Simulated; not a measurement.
# Ce4Pb2IrZn9, r2SCAN: a self-consistent calculation at fixed positions

Program: an electronic-structure code (development build), plane waves with its own PAW datasets. The cell is a crystal's, with a point defect. It was generated, and needn't be a real material.

## Input

Lengths are in Å, energies in eV and positions fractional. Keys for the starting density, mixing and convergence are left out.

```yaml
crystal:
  lattice:
    - [4.44844, 0.077037, 0.140823]
    - [2.081282, -8.286363, 0.199901]
    - [-0.285733, 0.141603, -8.976532]
  atoms:
    - { symbol: Ce, position: [0.790917, 0.405909, 0.750263] }
    - { symbol: Ce, position: [0.214601, 0.593784, 0.250858] }
    - { symbol: Ce, position: [0.018242, 0.985002, 0.996302] }
    - { symbol: Ce, position: [0.010243, 0.994596, 0.497987] }
    - { symbol: Pb, position: [0.438811, 0.115168, 0.752059] }
    - { symbol: Pb, position: [0.55129, 0.889187, 0.252185] }
    - { symbol: Ir, position: [0.181261, 0.640143, 0.8869] }
    - { symbol: Zn, position: [0.816171, 0.368924, 0.393812] }
    - { symbol: Zn, position: [0.809036, 0.363472, 0.099922] }
    - { symbol: Zn, position: [0.173303, 0.622589, 0.605601] }
    - { symbol: Zn, position: [0.343111, 0.315288, 0.985989] }
    - { symbol: Zn, position: [0.669589, 0.67612, 0.477181] }
    - { symbol: Zn, position: [0.672095, 0.688159, 0.011333] }
    - { symbol: Zn, position: [0.3343, 0.321474, 0.508698] }
    - { symbol: Zn, position: [0.595322, 0.795573, 0.755093] }
    - { symbol: Zn, position: [0.398897, 0.2082, 0.253049] }
kpoints:
  mp_grid: { grid: [4, 2, 2], shift: [0.0, 0.5, 0.5] }
magnetization:
  spin_polarized: false
scf:
  occupations: { method: fermi_dirac }
  lower_state_search: standard
hamiltonian:
  pseudopotentials: { kind: paw }
  xc: r2scan
basis:
  ecutwfc: 500
```

## Result

- Free energy: -92086.1346 eV per cell, -5755.3834 eV per atom (its zero depends on the PAW datasets)
- Energy extrapolated to zero smearing: -92085.7364 eV per cell
- Valence electrons: 201
- k-points at the start of the run: 8
- Spin: not polarised

Electrons near each atom are the smooth valence density's integral over a sphere (radii in Å: Ce 1.40, Pb 1.40, Ir 1.40, Zn 1.40). The spheres may overlap, only waves up to 11 Å⁻¹ are summed, and the values aren't ionic charges.

| Atom | Electrons |
|---|---|
| Ce 1 | 9.32 |
| Ce 2 | 9.32 |
| Ce 3 | 9.25 |
| Ce 4 | 9.25 |
| Pb 5 | 12.33 |
| Pb 6 | 12.36 |
| Ir 7 | 15.99 |
| Zn 8 | 11.42 |
| Zn 9 | 11.36 |
| Zn 10 | 11.47 |
| Zn 11 | 11.47 |
| Zn 12 | 11.46 |
| Zn 13 | 11.57 |
| Zn 14 | 11.49 |
| Zn 15 | 11.31 |
| Zn 16 | 11.30 |

Long-wave Fourier components of the smooth valence density, as its integral over the cell times exp(-iG·r), in electrons:

| h k l | d, Å | Re | Im |
|---|---|---|---|
| 0 0 1 | 8.959 | 3.52 | 2.97 |
| 0 1 0 | 8.318 | -23.4 | 4.20 |
| 0 1 -1 | 6.199 | 13.7 | 5.24 |
| 0 1 1 | 5.998 | -13.5 | 1.71 |
| 0 0 2 | 4.480 | 8.64 | 8.01 |
| 1 0 0 | 4.328 | -19.7 | -4.00 |
| 1 1 0 | 4.252 | -20.9 | 3.24 |
| 0 2 0 | 4.159 | -24.8 | -0.64 |
| 0 1 -2 | 3.999 | -13.6 | 1.43 |
| 1 0 -1 | 3.983 | -9.24 | -3.46 |
| 1 1 -1 | 3.950 | 10.4 | 1.13 |
| 0 1 2 | 3.891 | -21.7 | -1.32 |
| 0 2 -1 | 3.821 | -23.7 | -0.27 |
| 1 0 1 | 3.817 | 8.81 | 1.14 |

This state isn't known to be the ground state.
